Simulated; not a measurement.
# ZrSi2, PBE with spin-orbit coupling: a self-consistent calculation at fixed positions

Program: an electronic-structure code (development build), plane waves with its own PAW datasets. The cell is a known structure type with other elements put in, then strained and with its atoms displaced. It was generated, and needn't be a real material.

## Input

Lengths are in Å, energies in eV and positions fractional. Keys for the starting density, mixing and convergence are left out.

```yaml
crystal:
  lattice:
    - [1.724051, 3.149202, -0.123553]
    - [-1.600023, 3.077595, -0.034838]
    - [-0.093805, -0.096694, 3.836745]
  atoms:
    - { symbol: Zr, position: [0.984917, 0.014176, 0.003396] }
    - { symbol: Si, position: [0.331959, 0.343118, 0.498399] }
    - { symbol: Si, position: [0.681337, 0.64742, 0.487642] }
kpoints:
  mp_grid: { grid: [6, 6, 5], shift: [0.5, 0.5, 0.0] }
magnetization:
  noncollinear: true
  spin_orbit: true
scf:
  occupations: { method: fermi_dirac }
hamiltonian:
  pseudopotentials: { kind: paw_fr }
  xc: pbe
basis:
  ecutwfc: 420
```

## Result

- Free energy: -5454.2879 eV per cell, -1818.0960 eV per atom (its zero depends on the PAW datasets)
- Energy extrapolated to zero smearing: -5454.2679 eV per cell
- Valence electrons: 20
- k-points at the start of the run: 90
- Spin: spinor wavefunctions, with every site's spin moment under 0.01 μB

Electrons near each atom are the smooth valence density's integral over a sphere (radii in Å: Zr 1.40, Si 1.40). The spheres may overlap, only waves up to 11 Å⁻¹ are summed, and the values aren't ionic charges.

| Atom | Electrons |
|---|---|
| Zr 1 | 10.45 |
| Si 2 | 4.87 |
| Si 3 | 4.88 |

Long-wave Fourier components of the smooth valence density, as its integral over the cell times exp(-iG·r), in electrons:

| h k l | d, Å | Re | Im |
|---|---|---|---|
| 0 0 1 | 3.829 | 3.75 | -0.34 |
| 1 1 0 | 3.108 | 5.04 | 0.05 |
| 1 0 0 | 2.977 | 4.86 | 0.62 |
| 0 1 0 | 2.881 | 4.44 | -0.56 |
| 1 1 -1 | 2.474 | 5.22 | 0.10 |
| 1 0 -1 | 2.432 | 4.91 | 0.48 |
| 1 1 1 | 2.358 | 4.63 | -0.06 |
| 0 1 1 | 2.325 | 4.61 | -0.42 |
| 0 1 -1 | 2.280 | 4.36 | -0.27 |
| 1 0 1 | 2.277 | 4.27 | 0.28 |
| 0 0 2 | 1.915 | 2.86 | -0.10 |
| 2 1 0 | 1.790 | 2.14 | 0.26 |
| 1 2 0 | 1.727 | 1.88 | -0.19 |
| 1 1 -2 | 1.667 | 2.12 | 0.09 |

This state isn't known to be the ground state.
